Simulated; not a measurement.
# Si2Mo2Nd, PBE: a self-consistent calculation at fixed positions

Program: an electronic-structure code (development build), plane waves with its own PAW datasets. The cell is a known structure type with other elements put in, then strained and with its atoms displaced. It was generated, and needn't be a real material.

## Input

Lengths are in Å, energies in eV and positions fractional. Keys for the starting density, mixing and convergence are left out.

```yaml
crystal:
  lattice:
    - [0.012627, 4.165459, -0.022919]
    - [4.241307, 0.012627, 0.029356]
    - [2.092142, 2.116232, -4.810361]
  atoms:
    - { symbol: Si, position: [0.351278, 0.380155, 0.247566] }
    - { symbol: Si, position: [0.630637, 0.626781, 0.752341] }
    - { symbol: Mo, position: [0.763913, 0.255641, 0.492775] }
    - { symbol: Mo, position: [0.248869, 0.749123, 0.489411] }
    - { symbol: Nd, position: [0.010124, 0.01161, 0.996949] }
kpoints:
  mp_grid: { grid: [5, 5, 4], shift: [0.5, 0.5, 0.0] }
magnetization:
  spin_polarized: false
scf:
  occupations: { method: fermi_dirac }
  lower_state_search: "off"
hamiltonian:
  pseudopotentials: { kind: paw }
  xc: pbe
basis:
  ecutwfc: 420
```

## Result

- Free energy: -18514.2581 eV per cell, -3702.8516 eV per atom (its zero depends on the PAW datasets)
- Energy extrapolated to zero smearing: -18513.9941 eV per cell
- Valence electrons: 50
- k-points at the start of the run: 51
- Spin: not polarised

Electrons near each atom are the smooth valence density's integral over a sphere (radii in Å: Si 1.40, Mo 1.40, Nd 1.40). The spheres may overlap, only waves up to 11 Å⁻¹ are summed, and the values aren't ionic charges.

| Atom | Electrons |
|---|---|
| Si 1 | 4.18 |
| Si 2 | 4.00 |
| Mo 3 | 13.02 |
| Mo 4 | 13.00 |
| Nd 5 | 11.61 |

Long-wave Fourier components of the smooth valence density, as its integral over the cell times exp(-iG·r), in electrons:

| h k l | d, Å | Re | Im |
|---|---|---|---|
| 0 0 1 | 4.813 | -11.8 | -1.05 |
| 0 1 0 | 3.901 | 5.44 | -0.58 |
| 0 1 1 | 3.861 | 6.45 | -0.38 |
| 1 0 1 | 3.838 | 4.42 | -0.58 |
| 1 0 0 | 3.807 | 7.00 | -0.73 |
| 1 1 1 | 2.981 | -6.74 | -0.69 |
| 1 -1 0 | 2.963 | -6.73 | 0.64 |
| 0 1 -1 | 2.576 | 6.31 | -0.51 |
| 1 0 2 | 2.556 | 6.87 | 0.00 |
| 1 -1 1 | 2.543 | 17.9 | 0.53 |
| 0 1 2 | 2.542 | 5.48 | -0.26 |
| 1 1 0 | 2.536 | 17.5 | -1.39 |
| 1 1 2 | 2.532 | 17.7 | 0.21 |
| 1 0 -1 | 2.528 | 5.51 | -0.30 |

This state isn't known to be the ground state.
